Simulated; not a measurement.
# ZnSm, PBE: a self-consistent calculation at fixed positions

Program: an electronic-structure code (development build), plane waves with its own PAW datasets. The cell is a known structure type with other elements put in, then strained and with its atoms displaced. It was generated, and needn't be a real material.

## Input

Lengths are in Å, energies in eV and positions fractional. Keys for the starting density, mixing and convergence are left out.

```yaml
crystal:
  lattice:
    - [3.572393, -0.044655, 0.149972]
    - [-0.044655, 3.48854, -0.074832]
    - [0.149972, -0.074832, 3.737614]
  atoms:
    - { symbol: Zn, position: [0.515504, 0.472125, 0.547917] }
    - { symbol: Sm, position: [0.040536, 0.99156, 0.953228] }
kpoints:
  mp_grid: { grid: [5, 5, 5], shift: [0.0, 0.5, 0.0] }
magnetization:
  spin_polarized: false
scf:
  occupations: { method: fermi_dirac, width: 0.014 }
  lower_state_search: "off"
hamiltonian:
  pseudopotentials: { kind: paw }
  xc: pbe
basis:
  ecutwfc: 420
```

## Result

- Free energy: -11559.0269 eV per cell, -5779.5135 eV per atom (its zero depends on the PAW datasets)
- Energy extrapolated to zero smearing: -11559.0178 eV per cell
- Valence electrons: 28
- k-points at the start of the run: 63
- Spin: not polarised

Electrons near each atom are the smooth valence density's integral over a sphere (radii in Å: Zn 1.40, Sm 1.40). The spheres may overlap, only waves up to 11 Å⁻¹ are summed, and the values aren't ionic charges.

| Atom | Electrons |
|---|---|
| Zn 1 | 11.31 |
| Sm 2 | 13.76 |

Long-wave Fourier components of the smooth valence density, as its integral over the cell times exp(-iG·r), in electrons:

| h k l | d, Å | Re | Im |
|---|---|---|---|
| 0 0 1 | 3.726 | 0.94 | 5.85 |
| 1 0 0 | 3.563 | 0.52 | -1.66 |
| 0 1 0 | 3.486 | 0.85 | -1.07 |
| 1 0 1 | 2.686 | 15.0 | -2.76 |
| 0 1 -1 | 2.598 | 14.0 | 1.78 |
| 1 -1 0 | 2.521 | 14.1 | -4.18 |
| 0 1 1 | 2.496 | 14.1 | 1.45 |
| 1 0 -1 | 2.477 | 13.3 | -2.13 |
| 1 1 0 | 2.464 | 14.2 | -0.81 |
| 1 -1 1 | 2.177 | 0.31 | 3.58 |
| 1 1 1 | 2.082 | -0.82 | 1.95 |
| 1 1 -1 | 2.029 | -1.23 | -4.89 |
| 1 -1 -1 | 2.009 | -2.00 | -3.15 |
| 0 0 2 | 1.863 | 8.59 | -0.90 |

This state isn't known to be the ground state.
